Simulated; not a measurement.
# N3Fe6, PBE: a self-consistent calculation at fixed positions

Program: an electronic-structure code (development build), plane waves with its own PAW datasets. The cell is strained, with displaced atoms. It was generated, and needn't be a real material.

## Input

Lengths are in Å, energies in eV and positions fractional. Keys for the starting density, mixing and convergence are left out.

```yaml
crystal:
  lattice:
    - [2.410561, 4.212557, -0.017461]
    - [-2.378032, 4.193776, 0.012518]
    - [-0.027681, -0.002635, 4.473273]
  atoms:
    - { symbol: "N", position: [0.005216, 0.012987, 0.003183] }
    - { symbol: "N", position: [0.688118, 0.651179, 0.987273] }
    - { symbol: "N", position: [0.372058, 0.362403, 0.525055] }
    - { symbol: Fe, position: [0.002274, 0.648625, 0.180834] }
    - { symbol: Fe, position: [0.357284, 0.028043, 0.280106] }
    - { symbol: Fe, position: [0.653967, 0.325557, 0.245651] }
    - { symbol: Fe, position: [0.327935, 0.657847, 0.746186] }
    - { symbol: Fe, position: [0.647661, 0.033112, 0.783723] }
    - { symbol: Fe, position: [0.011612, 0.312098, 0.752325] }
kpoints:
  mp_grid: { grid: [4, 4, 4], shift: [0.0, 0.5, 0.5] }
magnetization:
  spin_polarized: false
scf:
  occupations: { method: fermi_dirac }
  lower_state_search: "off"
hamiltonian:
  pseudopotentials: { kind: paw }
  xc: pbe
basis:
  ecutwfc: 420
```

## Result

- Free energy: -28032.7010 eV per cell, -3114.7446 eV per atom (its zero depends on the PAW datasets)
- Energy extrapolated to zero smearing: -28032.4179 eV per cell
- Valence electrons: 111
- k-points at the start of the run: 32
- Spin: not polarised

Electrons near each atom are the smooth valence density's integral over a sphere (radii in Å: N 1.02, Fe 1.40). The spheres may overlap, only waves up to 11 Å⁻¹ are summed, and the values aren't ionic charges.

| Atom | Electrons |
|---|---|
| N 1 | 5.08 |
| N 2 | 5.11 |
| N 3 | 5.31 |
| Fe 4 | 16.59 |
| Fe 5 | 15.96 |
| Fe 6 | 16.53 |
| Fe 7 | 16.78 |
| Fe 8 | 16.56 |
| Fe 9 | 16.39 |

Long-wave Fourier components of the smooth valence density, as its integral over the cell times exp(-iG·r), in electrons:

| h k l | d, Å | Re | Im |
|---|---|---|---|
| 0 0 1 | 4.473 | 10.4 | 2.10 |
| 1 1 0 | 4.203 | -1.41 | 5.24 |
| 1 0 0 | 4.175 | -3.83 | -0.99 |
| 0 1 0 | 4.147 | -1.14 | -7.51 |
| 1 0 -1 | 3.069 | 6.63 | 7.45 |
| 1 1 -1 | 3.065 | -1.75 | -3.47 |
| 1 1 1 | 3.061 | 0.79 | 5.62 |
| 0 1 1 | 3.057 | 0.41 | 8.09 |
| 1 0 1 | 3.035 | 11.9 | 11.3 |
| 0 1 -1 | 3.026 | 1.06 | 7.84 |
| 2 1 0 | 2.427 | -18.9 | -3.60 |
| 1 2 0 | 2.410 | -22.2 | -0.91 |
| 1 -1 0 | 2.394 | -22.5 | -1.32 |
| 0 0 2 | 2.236 | -43.7 | -0.99 |

This state isn't known to be the ground state.
